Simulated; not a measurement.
# HoH2, PBE: a self-consistent calculation at fixed positions

Program: an electronic-structure code (development build), plane waves with its own PAW datasets. The cell matches entry 9009018 of the Crystallography Open Database, at 1.046 times its volume per atom.

## Input

Lengths are in Å, energies in eV and positions fractional. Keys for the starting density, mixing and convergence are left out.

```yaml
crystal:
  lattice:
    - [0.0, 2.621299, 2.621299]
    - [2.621299, 0.0, 2.621299]
    - [2.621299, 2.621299, 0.0]
  atoms:
    - { symbol: Ho, position: [0.0, 0.0, 0.0] }
    - { symbol: H, position: [0.25, 0.25, 0.25] }
    - { symbol: H, position: [0.75, 0.75, 0.75] }
kpoints:
  mp_grid: { grid: [6, 6, 6], shift: [0.0, 0.0, 0.0] }
magnetization:
  spin_polarized: false
scf:
  occupations: { method: fermi_dirac }
  lower_state_search: "off"
hamiltonian:
  pseudopotentials: { kind: paw }
  xc: pbe
basis:
  ecutwfc: 420
```

## Result

- Free energy: -11350.5925 eV per cell, -3783.5308 eV per atom (its zero depends on the PAW datasets)
- Energy extrapolated to zero smearing: -11350.2575 eV per cell
- Valence electrons: 23
- k-points at the start of the run: 16
- Spin: not polarised

Electrons near each atom are the smooth valence density's integral over a sphere (radii in Å: Ho 1.40, H 0.66). The spheres may overlap, only waves up to 11 Å⁻¹ are summed, and the values aren't ionic charges.

| Atom | Electrons |
|---|---|
| Ho 1 | 18.98 |
| H 2 | 0.69 |
| H 3 | 0.69 |

Long-wave Fourier components of the smooth valence density, as its integral over the cell times exp(-iG·r), in electrons:

| h k l | d, Å | Re | Im |
|---|---|---|---|
| 0 0 1 | 3.027 | 13.7 | 0.00 |
| 0 1 0 | 3.027 | 13.7 | 0.00 |
| 1 0 0 | 3.027 | 13.7 | 0.00 |
| 1 1 1 | 3.027 | 13.7 | 0.00 |
| 0 1 1 | 2.621 | 10.9 | 0.00 |
| 1 0 1 | 2.621 | 10.9 | 0.00 |
| 1 1 0 | 2.621 | 10.9 | 0.00 |
| 0 1 -1 | 1.853 | 9.42 | 0.00 |
| 1 0 -1 | 1.853 | 9.42 | 0.00 |
| 1 1 2 | 1.853 | 9.42 | 0.00 |
| 1 -1 0 | 1.853 | 9.42 | 0.00 |
| 1 2 1 | 1.853 | 9.42 | 0.00 |
| 2 1 1 | 1.853 | 9.42 | 0.00 |
| 0 1 2 | 1.581 | 6.65 | 0.00 |

This state isn't known to be the ground state.
